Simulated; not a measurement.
# Rh2O, a composed functional: a self-consistent calculation at fixed positions

Program: an electronic-structure code (development build), plane waves with its own PAW datasets. The cell is a known structure type with other elements put in, at an estimated volume. It was generated, and needn't be a real material.

## Input

Lengths are in Å, energies in eV and positions fractional. Keys for the starting density, mixing and convergence are left out.

```yaml
crystal:
  lattice:
    - [0.0, 2.41849967, 2.41849967]
    - [2.41849967, 0.0, 2.41849967]
    - [2.41849967, 2.41849967, 0.0]
  atoms:
    - { symbol: Rh, position: [0.25, 0.25, 0.25], spin: 1.0 }
    - { symbol: Rh, position: [0.75, 0.75, 0.75], spin: 1.0 }
    - { symbol: O, position: [0.0, 0.0, 0.0] }
kpoints:
  mp_grid: { grid: [6, 6, 6], shift: [0, 0, 0] }
magnetization:
  spin_polarized: true
scf:
  occupations: { method: fermi_dirac }
hamiltonian:
  pseudopotentials: { kind: paw }
  xc:
    exchange: hjs_pbesol
    correlation: pbesol
    exx: { coeff: 0.197, omega: 0.199 }
basis:
  ecutwfc: 420
```

## Result

- Free energy: -13263.0316 eV per cell, -4421.0105 eV per atom (its zero depends on the PAW datasets)
- Energy extrapolated to zero smearing: -13262.9982 eV per cell
- Valence electrons: 40
- k-points at the start of the run: 16
- Spin: collinear, with every site's spin moment under 0.01 μB

Electrons near each atom are the smooth valence density's integral over a sphere (radii in Å: Rh 1.40, O 0.95). The spheres may overlap, only waves up to 11 Å⁻¹ are summed, and the values aren't ionic charges.

| Atom | Electrons |
|---|---|
| Rh 1 | 17.30 |
| Rh 2 | 17.30 |
| O 3 | 5.86 |

Long-wave Fourier components of the smooth valence density, as its integral over the cell times exp(-iG·r), in electrons:

| h k l | d, Å | Re | Im |
|---|---|---|---|
| 0 0 1 | 2.793 | 4.06 | 0.00 |
| 0 1 0 | 2.793 | 4.06 | 0.00 |
| 1 0 0 | 2.793 | 4.06 | 0.00 |
| 1 1 1 | 2.793 | 4.06 | 0.00 |
| 0 1 1 | 2.418 | -13.7 | 0.00 |
| 1 0 1 | 2.418 | -13.7 | 0.00 |
| 1 1 0 | 2.418 | -13.7 | 0.00 |
| 0 1 -1 | 1.710 | 12.5 | 0.00 |
| 1 0 -1 | 1.710 | 12.5 | 0.00 |
| 1 1 2 | 1.710 | 12.5 | 0.00 |
| 1 2 1 | 1.710 | 12.5 | 0.00 |
| 1 -1 0 | 1.710 | 12.5 | 0.00 |
| 2 1 1 | 1.710 | 12.5 | 0.00 |
| 0 1 2 | 1.458 | 1.69 | 0.00 |

This state isn't known to be the ground state.
